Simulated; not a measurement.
# Rb2TeCl6, r2SCAN: a self-consistent calculation at fixed positions

Program: an electronic-structure code (development build), plane waves with its own PAW datasets. The cell is a slab in vacuum. It was generated, and needn't be a real material.

## Input

Lengths are in Å, energies in eV and positions fractional. Keys for the starting density, mixing and convergence are left out.

```yaml
crystal:
  lattice:
    - [7.212585, 0.0, 0.0]
    - [3.536852, -6.324317, 0.0]
    - [0.0, 0.0, 21.53407188]
  atoms:
    - { symbol: Rb, position: [0.375774, 0.375191, 0.46523265] }
    - { symbol: Rb, position: [0.045694, 0.051763, 0.60354405] }
    - { symbol: Te, position: [0.04609, 0.043802, 0.3947233] }
    - { symbol: Cl, position: [0.539237, 0.530439, 0.60429262] }
    - { symbol: Cl, position: [0.354313, 0.888379, 0.46403988] }
    - { symbol: Cl, position: [0.874066, 0.888105, 0.46340798] }
    - { symbol: Cl, position: [0.065055, 0.532035, 0.60510061] }
    - { symbol: Cl, position: [0.885427, 0.362338, 0.46168911] }
    - { symbol: Cl, position: [0.549977, 0.054767, 0.6052767] }
kpoints:
  mp_grid: { grid: [3, 3, 1], shift: [0.5, 0.0, 0.0] }
magnetization:
  spin_polarized: false
scf:
  occupations: { method: fermi_dirac }
  lower_state_search: "off"
hamiltonian:
  pseudopotentials: { kind: paw }
  xc: r2scan
efield:
  axis: 3
  dipole_correction: true
basis:
  ecutwfc: 500
```

## Result

- Free energy: -20058.7960 eV per cell, -2228.7551 eV per atom (its zero depends on the PAW datasets)
- Energy extrapolated to zero smearing: -20058.5822 eV per cell
- Valence electrons: 76
- k-points at the start of the run: 5
- Spin: not polarised

Electrons near each atom are the smooth valence density's integral over a sphere (radii in Å: Rb 1.40, Te 1.40, Cl 1.28). The spheres may overlap, only waves up to 11 Å⁻¹ are summed, and the values aren't ionic charges.

| Atom | Electrons |
|---|---|
| Rb 1 | 7.43 |
| Rb 2 | 7.43 |
| Te 3 | 13.92 |
| Cl 4 | 6.01 |
| Cl 5 | 6.14 |
| Cl 6 | 6.13 |
| Cl 7 | 6.01 |
| Cl 8 | 6.14 |
| Cl 9 | 6.01 |

Long-wave Fourier components of the smooth valence density, as the integral over the cell of the density times exp(-iG·r), in electrons:

| h k l | d, Å | Re | Im |
|---|---|---|---|
| 0 0 1 | 21.534 | -64.7 | 1.91 |
| 0 0 2 | 10.767 | 36.3 | -0.55 |
| 0 0 3 | 7.178 | -4.32 | -5.08 |
| 0 1 0 | 6.324 | 13.9 | -7.47 |
| 1 0 0 | 6.295 | 13.8 | -6.45 |
| 1 1 0 | 6.236 | 13.8 | -5.59 |
| 0 1 1 | 6.068 | -12.4 | -1.67 |
| 0 1 -1 | 6.068 | -9.41 | 14.0 |
| 1 0 1 | 6.042 | -12.7 | -2.44 |
| 1 0 -1 | 6.042 | -8.83 | 13.1 |
| 1 1 1 | 5.990 | -15.7 | -2.20 |
| 1 1 -1 | 5.990 | -6.22 | 10.5 |
| 0 1 2 | 5.453 | 5.90 | 8.99 |
| 0 1 -2 | 5.453 | 1.11 | -14.9 |

This state isn't known to be the ground state.
